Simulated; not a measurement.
# ThBi2, a composed functional: a self-consistent calculation at fixed positions

Program: an electronic-structure code (development build), plane waves with its own PAW datasets. The cell is a known structure type with other elements put in, at an estimated volume. It was generated, and needn't be a real material.

## Input

Lengths are in Å, energies in eV and positions fractional. Keys for the starting density, mixing and convergence are left out.

```yaml
crystal:
  lattice:
    - [2.661723, 4.610234, 0.0]
    - [-2.661723, 4.610234, 0.0]
    - [0.0, 0.0, 3.691304]
  atoms:
    - { symbol: Th, position: [0.0, 0.0, 0.0] }
    - { symbol: Bi, position: [0.3333, 0.3334, 0.5] }
    - { symbol: Bi, position: [0.6666, 0.6667, 0.5] }
kpoints:
  mp_grid: { grid: [4, 4, 5], shift: [0.0, 0.0, 0.0] }
magnetization:
  spin_polarized: false
scf:
  occupations: { method: fermi_dirac }
  lower_state_search: "off"
hamiltonian:
  pseudopotentials: { kind: paw }
  xc: { exchange: r2scan, correlation: pbe }
basis:
  ecutwfc: 500
```

## Result

- Free energy: -38061.2891 eV per cell, -12687.0964 eV per atom (its zero depends on the PAW datasets)
- Energy extrapolated to zero smearing: -38061.2333 eV per cell
- Valence electrons: 42
- k-points at the start of the run: 21
- Spin: not polarised

Electrons near each atom are the smooth valence density's integral over a sphere (radii in Å: Th 1.40, Bi 1.40). The spheres may overlap, only waves up to 11 Å⁻¹ are summed, and the values aren't ionic charges.

| Atom | Electrons |
|---|---|
| Th 1 | 8.46 |
| Bi 2 | 12.94 |
| Bi 3 | 12.94 |

Long-wave Fourier components of the smooth valence density, as the integral over the cell of the density times exp(-iG·r), in electrons:

| h k l | d, Å | Re | Im |
|---|---|---|---|
| 0 1 0 | 4.610 | -4.11 | 0.00 |
| 1 0 0 | 4.610 | -4.11 | 0.00 |
| 1 1 0 | 4.610 | -4.10 | 0.00 |
| 0 0 1 | 3.691 | -14.0 | 0.00 |
| 0 1 1 | 2.881 | 10.9 | 0.00 |
| 0 1 -1 | 2.881 | 10.9 | 0.00 |
| 1 0 1 | 2.881 | 10.9 | 0.00 |
| 1 0 -1 | 2.881 | 10.9 | 0.00 |
| 1 1 1 | 2.881 | 10.9 | 0.00 |
| 1 1 -1 | 2.881 | 10.9 | 0.00 |
| 1 -1 0 | 2.662 | 16.6 | 0.01 |
| 1 2 0 | 2.662 | 16.6 | 0.00 |
| 2 1 0 | 2.662 | 16.6 | 0.00 |
| 0 2 0 | 2.305 | -3.75 | 0.00 |

This state isn't known to be the ground state.
